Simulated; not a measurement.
# Os2HgS4, PBE: a self-consistent calculation at fixed positions

Program: an electronic-structure code (development build), plane waves with its own PAW datasets. The cell is a known structure type with other elements put in, at an estimated volume. It was generated, and needn't be a real material.

## Input

Lengths are in Å, energies in eV and positions fractional. Keys for the starting density, mixing and convergence are left out.

```yaml
crystal:
  lattice:
    - [0.0, 5.47919, 0.0]
    - [5.47919, 0.0, 0.0]
    - [2.739595, 2.739595, -5.121765]
  atoms:
    - { symbol: Os, position: [0.5, 0.5, 0.0] }
    - { symbol: Hg, position: [0.0, 0.0, 0.0] }
    - { symbol: Os, position: [0.75, 0.25, 0.5] }
    - { symbol: S, position: [0.397, 0.417, 0.726] }
    - { symbol: S, position: [0.583, 0.123, 0.274] }
    - { symbol: S, position: [0.877, 0.857, 0.726] }
    - { symbol: S, position: [0.143, 0.603, 0.274] }
kpoints:
  mp_grid: { grid: [4, 4, 4], shift: [0.0, 0.0, 0.0] }
magnetization:
  spin_polarized: false
scf:
  occupations: { method: cold, width: 0.1184 }
  lower_state_search: "off"
hamiltonian:
  pseudopotentials: { kind: paw }
  xc: pbe
basis:
  ecutwfc: 420
```

## Result

- Free energy: -40189.3898 eV per cell, -5741.3414 eV per atom (its zero depends on the PAW datasets)
- Energy extrapolated to zero smearing: -40189.3835 eV per cell
- Valence electrons: 76
- k-points at the start of the run: 14
- Spin: not polarised

Electrons near each atom are the smooth valence density's integral over a sphere (radii in Å: Os 1.40, Hg 1.40, S 1.32). The spheres may overlap, only waves up to 11 Å⁻¹ are summed, and the values aren't ionic charges.

| Atom | Electrons |
|---|---|
| Os 1 | 15.05 |
| Hg 2 | 18.67 |
| Os 3 | 14.88 |
| S 4 | 5.50 |
| S 5 | 5.50 |
| S 6 | 5.50 |
| S 7 | 5.50 |

Long-wave Fourier components of the smooth valence density, as its integral over the cell times exp(-iG·r), in electrons:

| h k l | d, Å | Re | Im |
|---|---|---|---|
| 0 0 1 | 5.122 | 14.0 | 0.00 |
| 0 1 0 | 4.831 | 2.35 | -11.8 |
| 1 0 0 | 4.831 | 2.35 | 11.8 |
| 0 1 1 | 4.831 | 2.35 | 11.8 |
| 1 0 1 | 4.831 | 2.35 | -11.8 |
| 1 1 1 | 3.874 | 14.9 | 0.00 |
| 1 -1 0 | 3.874 | 14.9 | 0.00 |
| 1 1 0 | 3.090 | 31.4 | 10.5 |
| 1 1 2 | 3.090 | 31.4 | -10.5 |
| 1 -1 1 | 3.090 | 31.4 | 10.5 |
| 1 -1 -1 | 3.090 | 31.4 | -10.5 |
| 0 1 -1 | 2.898 | 4.44 | 8.97 |
| 1 0 -1 | 2.898 | 4.44 | -8.97 |
| 0 1 2 | 2.898 | 4.44 | -8.97 |

This state isn't known to be the ground state.
